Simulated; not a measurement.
# ClCoO3, PBE0: a self-consistent calculation at fixed positions

Program: an electronic-structure code (development build), plane waves with its own PAW datasets. The cell is a known structure type with other elements put in, at an estimated volume. It was generated, and needn't be a real material.

## Input

Lengths are in Å, energies in eV and positions fractional. Keys for the starting density, mixing and convergence are left out.

```yaml
crystal:
  lattice:
    - [3.78023133, 0.0, 0.0]
    - [0.0, 3.78023133, 0.0]
    - [0.0, 0.0, 3.95511407]
  atoms:
    - { symbol: Cl, position: [0.0, 0.0, 0.0] }
    - { symbol: Co, position: [0.5, 0.5, 0.5325], spin: 3.0 }
    - { symbol: O, position: [0.5, 0.5, 0.096] }
    - { symbol: O, position: [0.5, 0.0, 0.596] }
    - { symbol: O, position: [0.0, 0.5, 0.596] }
kpoints:
  mp_grid: { grid: [5, 5, 5], shift: [0, 0, 0] }
magnetization:
  spin_polarized: true
scf:
  occupations: { method: fermi_dirac }
hamiltonian:
  pseudopotentials: { kind: paw }
  xc: pbe0
basis:
  ecutwfc: 420
```

## Result

- Free energy: -7896.1793 eV per cell, -1579.2359 eV per atom (its zero depends on the PAW datasets)
- Energy extrapolated to zero smearing: -7896.1755 eV per cell
- Valence electrons: 42
- k-points at the start of the run: 18
- Spin: collinear
- Total spin moment of the cell: about 0.0 μB

Electrons near each atom are the smooth valence density's integral over a sphere (radii in Å: Cl 1.28, Co 1.39, O 0.95). The spheres may overlap, only waves up to 11 Å⁻¹ are summed, and the values aren't ionic charges. The spin moments are the program's own, from other spheres that don't overlap.

| Atom | Electrons | Spin moment, μB |
|---|---|---|
| Cl 1 | 5.91 | -0.83 |
| Co 2 | 17.80 | 1.83 |
| O 3 | 5.49 | 0.70 |
| O 4 | 5.46 | -0.90 |
| O 5 | 5.46 | -0.90 |

Long-wave Fourier components of the smooth valence density, as its integral over the cell times exp(-iG·r), in electrons:

| h k l | d, Å | Re | Im |
|---|---|---|---|
| 0 0 1 | 3.955 | -13.0 | 5.58 |
| 0 1 0 | 3.780 | -14.1 | 0.00 |
| 1 0 0 | 3.780 | -14.1 | 0.00 |
| 0 1 1 | 2.733 | 11.1 | -0.03 |
| 0 1 -1 | 2.733 | 11.1 | 0.03 |
| 1 0 1 | 2.733 | 11.1 | -0.03 |
| 1 0 -1 | 2.733 | 11.1 | 0.03 |
| 1 1 0 | 2.673 | 10.4 | 0.00 |
| 1 -1 0 | 2.673 | 10.4 | 0.00 |
| 1 1 1 | 2.215 | -0.07 | -3.61 |
| 1 1 -1 | 2.215 | -0.07 | 3.61 |
| 1 -1 1 | 2.215 | 0.07 | -3.69 |
| 1 -1 -1 | 2.215 | 0.07 | 3.69 |
| 0 0 2 | 1.978 | 13.0 | -11.7 |

A later search on this cell and these settings reached a state 54 meV per atom lower, so the state above isn't the ground state. A hybrid can settle in a wrong state on a partly filled d or f shell, so these values are doubtful.
